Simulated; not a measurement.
# O6W2, a composed functional: a self-consistent calculation at fixed positions

Program: an electronic-structure code (development build), plane waves with its own PAW datasets. The cell is strained, with displaced atoms. It was generated, and needn't be a real material.

## Input

Lengths are in Å, energies in eV and positions fractional. Keys for the starting density, mixing and convergence are left out.

```yaml
crystal:
  lattice:
    - [5.44798407, 0.09970502, 0.00461016]
    - [0.09970502, 5.43052211, -0.17884132]
    - [0.00310634, -0.12050391, 3.69720155]
  atoms:
    - { symbol: O, position: [0.2500767, 0.2466598, 0.47433221] }
    - { symbol: O, position: [0.74639312, 0.74987161, 0.52278014] }
    - { symbol: W, position: [0.24605188, 0.24995585, 0.93354402], spin: 1.0 }
    - { symbol: W, position: [0.75134627, 0.74600551, 0.07752675], spin: 1.0 }
    - { symbol: O, position: [0.99958124, 0.99885864, 0.99362075] }
    - { symbol: O, position: [0.49779622, 0.99842112, 0.99923615] }
    - { symbol: O, position: [0.50185434, 0.50636324, 0.00214054] }
    - { symbol: O, position: [0.00395602, 0.50298278, 0.00268833] }
kpoints:
  mp_grid: { grid: [4, 4, 5], shift: [0.5, 0.0, 0.0] }
magnetization:
  spin_polarized: true
scf:
  occupations: { method: gaussian, width: 0.0102 }
hamiltonian:
  pseudopotentials: { kind: paw }
  xc:
    exchange: { pbe: { weight: 1.0, kappa: 0.959, mu: 0.217 } }
    correlation: pbe
basis:
  ecutwfc: 420
```

## Result

- Free energy: -24178.2984 eV per cell, -3022.2873 eV per atom (its zero depends on the PAW datasets)
- Energy extrapolated to zero smearing: -24178.2984 eV per cell
- Valence electrons: 64
- k-points at the start of the run: 40
- Spin: collinear, with every site's spin moment under 0.01 μB

Electrons near each atom are the smooth valence density's integral over a sphere (radii in Å: O 0.95, W 1.40). The spheres may overlap, only waves up to 11 Å⁻¹ are summed, and the values aren't ionic charges.

| Atom | Electrons |
|---|---|
| O 1 | 5.95 |
| O 2 | 6.00 |
| W 3 | 13.69 |
| W 4 | 13.90 |
| O 5 | 5.71 |
| O 6 | 5.77 |
| O 7 | 5.73 |
| O 8 | 5.85 |

Long-wave Fourier components of the smooth valence density, as its integral over the cell times exp(-iG·r), in electrons:

| h k l | d, Å | Re | Im |
|---|---|---|---|
| 1 0 0 | 5.445 | 0.21 | -0.14 |
| 0 1 0 | 5.419 | -0.12 | 0.41 |
| 1 1 0 | 3.914 | -28.0 | -0.73 |
| 1 -1 0 | 3.772 | 27.4 | 0.05 |
| 0 0 1 | 3.691 | 25.5 | -0.56 |
| 0 1 -1 | 3.148 | -5.43 | -0.31 |
| 1 0 1 | 3.060 | 5.35 | -0.14 |
| 1 0 -1 | 3.050 | -4.70 | -0.50 |
| 0 1 1 | 2.962 | 4.62 | 0.53 |
| 1 1 -1 | 2.747 | -3.16 | -0.82 |
| 2 0 0 | 2.723 | -4.29 | -0.58 |
| 0 2 0 | 2.709 | -4.26 | -0.88 |
| 1 -1 1 | 2.704 | 2.78 | -0.27 |
| 1 1 1 | 2.627 | -2.86 | 0.46 |

This state isn't known to be the ground state.
